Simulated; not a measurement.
# SiCaBr4Li2, r2SCAN with spin-orbit coupling: a self-consistent calculation at fixed positions

Program: an electronic-structure code (development build), plane waves with its own PAW datasets. The cell is a known structure type with other elements put in, at an estimated volume. It was generated, and needn't be a real material.

## Input

Lengths are in Å, energies in eV and positions fractional. Keys for the starting density, mixing and convergence are left out.

```yaml
crystal:
  lattice:
    - [-3.171252, 3.171252, 4.075439]
    - [3.171252, -3.171252, 4.075439]
    - [3.171252, 3.171252, -4.075439]
  atoms:
    - { symbol: Si, position: [0.0, 0.0, 0.0] }
    - { symbol: Ca, position: [0.5, 0.5, 0.0] }
    - { symbol: Br, position: [0.331, 0.331, 0.378] }
    - { symbol: Br, position: [0.669, 0.047, 0.0] }
    - { symbol: Br, position: [0.953, 0.953, 0.622] }
    - { symbol: Br, position: [0.047, 0.669, 0.0] }
    - { symbol: Li, position: [0.75, 0.25, 0.5] }
    - { symbol: Li, position: [0.25, 0.75, 0.5] }
kpoints:
  mp_grid: { grid: [4, 4, 4], shift: [0.5, 0.5, 0.5] }
magnetization:
  noncollinear: true
  spin_orbit: true
scf:
  occupations: { method: cold, width: 0.186 }
hamiltonian:
  pseudopotentials: { kind: paw_fr }
  xc: r2scan
basis:
  ecutwfc: 500
```

## Result

- Free energy: -14025.6778 eV per cell, -1753.2097 eV per atom (its zero depends on the PAW datasets)
- Energy extrapolated to zero smearing: -14025.6801 eV per cell
- Valence electrons: 48
- k-points at the start of the run: 64 (the crystal's symmetry wasn't imposed)
- Spin: spinor wavefunctions, with every site's spin moment under 0.01 μB

Electrons near each atom are the smooth valence density's integral over a sphere (radii in Å: Si 1.40, Ca 1.40, Br 1.40, Li 1.40). The spheres may overlap, only waves up to 11 Å⁻¹ are summed, and the values aren't ionic charges.

| Atom | Electrons |
|---|---|
| Si 1 | 5.03 |
| Ca 2 | 8.48 |
| Br 3 | 6.44 |
| Br 4 | 6.44 |
| Br 5 | 6.44 |
| Br 6 | 6.44 |
| Li 7 | 2.90 |
| Li 8 | 2.90 |

Long-wave Fourier components of the smooth valence density, as its integral over the cell times exp(-iG·r), in electrons:

| h k l | d, Å | Re | Im |
|---|---|---|---|
| 1 0 -1 | 5.006 | -0.49 | 0.00 |
| 0 1 0 | 5.006 | -0.49 | 0.00 |
| 0 1 -1 | 5.006 | -0.49 | 0.00 |
| 1 0 0 | 5.006 | -0.49 | 0.00 |
| 0 0 1 | 4.485 | 7.58 | 0.00 |
| 1 -1 0 | 4.485 | 7.58 | 0.00 |
| 1 1 -1 | 4.075 | 1.03 | 0.00 |
| 1 -1 -1 | 3.171 | 1.85 | 0.00 |
| 1 -1 1 | 3.171 | 1.85 | 0.00 |
| 0 2 -1 | 3.016 | 9.98 | -9.58 |
| 1 1 0 | 3.016 | 9.98 | 9.58 |
| 1 1 -2 | 3.016 | 9.98 | 9.58 |
| 2 0 -1 | 3.016 | 9.98 | -9.58 |
| 2 -1 0 | 2.679 | -5.84 | -4.49 |

This state isn't known to be the ground state.
